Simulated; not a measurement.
# Sb2U2, PBE: a self-consistent calculation at fixed positions

Program: an electronic-structure code (development build), plane waves with its own PAW datasets. The cell matches entry 1538007 of the Crystallography Open Database, at 1.042 times its volume per atom.

## Input

Lengths are in Å, energies in eV and positions fractional. Keys for the starting density, mixing and convergence are left out.

```yaml
crystal:
  lattice:
    - [3.14500588, 6.29001176, 3.14500588]
    - [3.14500588, 0.0, 3.14500588]
    - [-3.14500588, 0.0, 3.14500588]
  atoms:
    - { symbol: Sb, position: [0.0, 0.0, 0.0] }
    - { symbol: Sb, position: [0.5, 0.0, 0.5] }
    - { symbol: U, position: [0.0, 0.5, 0.5], spin: 2.0 }
    - { symbol: U, position: [0.5, 0.5, 0.0], spin: 2.0 }
kpoints:
  mp_grid: { grid: [3, 5, 4], shift: [0.0, 0.0, 0.5] }
magnetization:
  spin_polarized: true
scf:
  occupations: { method: fermi_dirac }
hamiltonian:
  pseudopotentials: { kind: paw }
  xc: pbe
basis:
  ecutwfc: 420
```

## Result

- Free energy: -41150.9030 eV per cell, -10287.7257 eV per atom (its zero depends on the PAW datasets)
- Energy extrapolated to zero smearing: -41150.7038 eV per cell
- Valence electrons: 58
- k-points at the start of the run: 30 (the crystal's symmetry wasn't imposed)
- Spin: collinear
- Total spin moment of the cell: about 5.6 μB

Electrons near each atom are the smooth valence density's integral over a sphere (radii in Å: Sb 1.40, U 1.40). The spheres may overlap, only waves up to 11 Å⁻¹ are summed, and the values aren't ionic charges. The spin moments are the program's own, from other spheres that don't overlap.

| Atom | Electrons | Spin moment, μB |
|---|---|---|
| Sb 1 | 13.33 | -0.07 |
| Sb 2 | 13.33 | -0.07 |
| U 3 | 10.84 | 2.46 |
| U 4 | 10.84 | 2.46 |

Long-wave Fourier components of the smooth valence density, as the integral over the cell of the density times exp(-iG·r), in electrons:

| h k l | d, Å | Re | Im |
|---|---|---|---|
| 0 1 0 | 3.631 | 6.29 | 0.00 |
| 1 0 1 | 3.631 | 6.29 | 0.00 |
| 1 0 -1 | 3.631 | 6.29 | 0.00 |
| 2 1 0 | 3.631 | 6.29 | 0.00 |
| 1 1 1 | 3.145 | 30.2 | 0.00 |
| 1 1 -1 | 3.145 | 30.2 | 0.00 |
| 2 0 0 | 3.145 | 30.3 | 0.00 |
| 1 -1 1 | 2.224 | 19.1 | 0.00 |
| 0 0 2 | 2.224 | 19.1 | 0.00 |
| 1 -1 -1 | 2.224 | 19.1 | 0.00 |
| 2 2 0 | 2.224 | 19.1 | 0.00 |
| 3 1 1 | 2.224 | 19.1 | 0.00 |
| 3 1 -1 | 2.224 | 19.1 | 0.00 |
| 0 1 2 | 1.897 | 7.24 | 0.00 |

This state isn't known to be the ground state. An open f shell has many self-consistent states, and a run often ends in a higher one.
